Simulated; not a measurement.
# Ba2Au4S4, PBE: a self-consistent calculation at fixed positions

Program: an electronic-structure code (development build), plane waves with its own PAW datasets. The cell matches entry 4345844 of the Crystallography Open Database, at 1.036 times its volume per atom.

## Input

Lengths are in Å, energies in eV and positions fractional. Keys for the starting density, mixing and convergence are left out.

```yaml
crystal:
  lattice:
    - [0.0, 6.465211, 0.0]
    - [6.465211, 0.0, 0.0]
    - [3.232605, 3.232605, -6.469137]
  atoms:
    - { symbol: Ba, position: [0.375, 0.625, 0.75] }
    - { symbol: Ba, position: [0.625, 0.375, 0.25] }
    - { symbol: Au, position: [0.0, 0.5, 0.5] }
    - { symbol: Au, position: [0.5, 0.0, 0.0] }
    - { symbol: Au, position: [0.0, 0.0, 0.5] }
    - { symbol: Au, position: [0.0, 0.0, 0.0] }
    - { symbol: S, position: [0.1303, 0.3803, 0.2394] }
    - { symbol: S, position: [0.3803, 0.1303, 0.7394] }
    - { symbol: S, position: [0.8697, 0.6197, 0.7606] }
    - { symbol: S, position: [0.6197, 0.8697, 0.2606] }
kpoints:
  mp_grid: { grid: [3, 3, 3], shift: [0.0, 0.0, 0.0] }
magnetization:
  spin_polarized: false
scf:
  occupations: { method: fermi_dirac }
  lower_state_search: "off"
hamiltonian:
  pseudopotentials: { kind: paw }
  xc: pbe
basis:
  ecutwfc: 420
```

## Result

- Free energy: -68114.2841 eV per cell, -6811.4284 eV per atom (its zero depends on the PAW datasets)
- Energy extrapolated to zero smearing: -68114.2840 eV per cell
- Valence electrons: 120
- k-points at the start of the run: 6
- Spin: not polarised

Electrons near each atom are the smooth valence density's integral over a sphere (radii in Å: Ba 1.40, Au 1.40, S 1.32). The spheres may overlap, only waves up to 11 Å⁻¹ are summed, and the values aren't ionic charges.

| Atom | Electrons |
|---|---|
| Ba 1 | 7.33 |
| Ba 2 | 7.33 |
| Au 3 | 17.90 |
| Au 4 | 17.90 |
| Au 5 | 17.90 |
| Au 6 | 17.90 |
| S 7 | 5.48 |
| S 8 | 5.48 |
| S 9 | 5.48 |
| S 10 | 5.48 |

Long-wave Fourier components of the smooth valence density, as its integral over the cell times exp(-iG·r), in electrons:

| h k l | d, Å | Re | Im |
|---|---|---|---|
| 0 1 0 | 5.783 | 22.6 | 0.00 |
| 0 1 1 | 5.783 | 22.6 | 0.00 |
| 1 0 0 | 5.783 | 22.6 | 0.00 |
| 1 0 1 | 5.783 | -22.6 | 0.00 |
| 1 1 0 | 3.733 | -4.60 | 0.00 |
| 1 -1 1 | 3.733 | 4.60 | 0.00 |
| 1 -1 -1 | 3.733 | -4.60 | 0.00 |
| 1 1 2 | 3.733 | 4.60 | 0.00 |
| 0 1 -1 | 3.588 | 32.1 | 0.00 |
| 1 0 -1 | 3.588 | -32.1 | 0.00 |
| 0 1 2 | 3.588 | 32.1 | 0.00 |
| 1 0 2 | 3.588 | 32.1 | 0.00 |
| 0 0 2 | 3.235 | 30.1 | 0.00 |
| 0 2 1 | 3.233 | 19.5 | 0.00 |

This state isn't known to be the ground state.
